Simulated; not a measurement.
# AgBiLi2Se2Y2, r2SCAN: a self-consistent calculation at fixed positions

Program: an electronic-structure code (development build), plane waves with its own PAW datasets. The cell is a stack of two films. It was generated, and needn't be a real material.

## Input

Lengths are in Å, energies in eV and positions fractional. Keys for the starting density, mixing and convergence are left out.

```yaml
crystal:
  lattice:
    - [4.464587, 0.040984, 0.039627]
    - [2.1968, -3.779316, 0.0552]
    - [0.097619, -0.100659, 10.813727]
  atoms:
    - { symbol: Ag, position: [0.975479, 0.992937, 0.352991] }
    - { symbol: Bi, position: [0.950983, 0.974497, 0.052452] }
    - { symbol: Li, position: [0.660922, 0.643197, 0.264541] }
    - { symbol: Li, position: [0.325712, 0.32599, 0.18149] }
    - { symbol: Se, position: [0.052942, 0.231091, 0.634471] }
    - { symbol: Se, position: [0.399497, 0.540124, 0.872694] }
    - { symbol: "Y", position: [0.41154, 0.518199, 0.515095] }
    - { symbol: "Y", position: [0.753201, 0.844888, 0.772775] }
kpoints:
  mp_grid: { grid: [5, 5, 2], shift: [0.5, 0.0, 0.5] }
magnetization:
  spin_polarized: false
scf:
  occupations: { method: fermi_dirac }
  lower_state_search: "off"
hamiltonian:
  pseudopotentials: { kind: paw }
  xc: r2scan
basis:
  ecutwfc: 500
```

## Result

- Free energy: -39106.4064 eV per cell, -4888.3008 eV per atom (its zero depends on the PAW datasets)
- Energy extrapolated to zero smearing: -39106.3317 eV per cell
- Valence electrons: 94
- k-points at the start of the run: 25
- Spin: not polarised

Electrons near each atom are the smooth valence density's integral over a sphere (radii in Å: Ag 1.40, Bi 1.40, Li 1.40, Se 1.40, Y 1.40). The spheres may overlap, only waves up to 11 Å⁻¹ are summed, and the values aren't ionic charges.

| Atom | Electrons |
|---|---|
| Ag 1 | 18.14 |
| Bi 2 | 12.88 |
| Li 3 | 2.70 |
| Li 4 | 2.65 |
| Se 5 | 15.27 |
| Se 6 | 15.23 |
| Y 7 | 8.89 |
| Y 8 | 8.91 |

Long-wave Fourier components of the smooth valence density, as its integral over the cell times exp(-iG·r), in electrons:

| h k l | d, Å | Re | Im |
|---|---|---|---|
| 0 0 1 | 10.811 | -4.91 | 9.04 |
| 0 0 2 | 5.405 | -0.86 | 8.18 |
| 1 0 0 | 3.880 | 18.2 | -3.15 |
| 1 1 0 | 3.817 | 30.6 | 6.09 |
| 0 1 0 | 3.799 | 8.57 | -1.02 |
| 1 0 1 | 3.659 | -4.42 | -8.75 |
| 1 0 -1 | 3.645 | -14.3 | 13.4 |
| 1 1 1 | 3.628 | 7.29 | 1.54 |
| 0 1 1 | 3.605 | 0.13 | -6.40 |
| 0 0 3 | 3.604 | 9.39 | 0.48 |
| 1 1 -1 | 3.572 | -2.75 | 22.3 |
| 0 1 -1 | 3.563 | -5.12 | 26.9 |
| 1 0 2 | 3.162 | -2.44 | -17.3 |
| 1 1 2 | 3.156 | -1.56 | 22.6 |

This state isn't known to be the ground state.
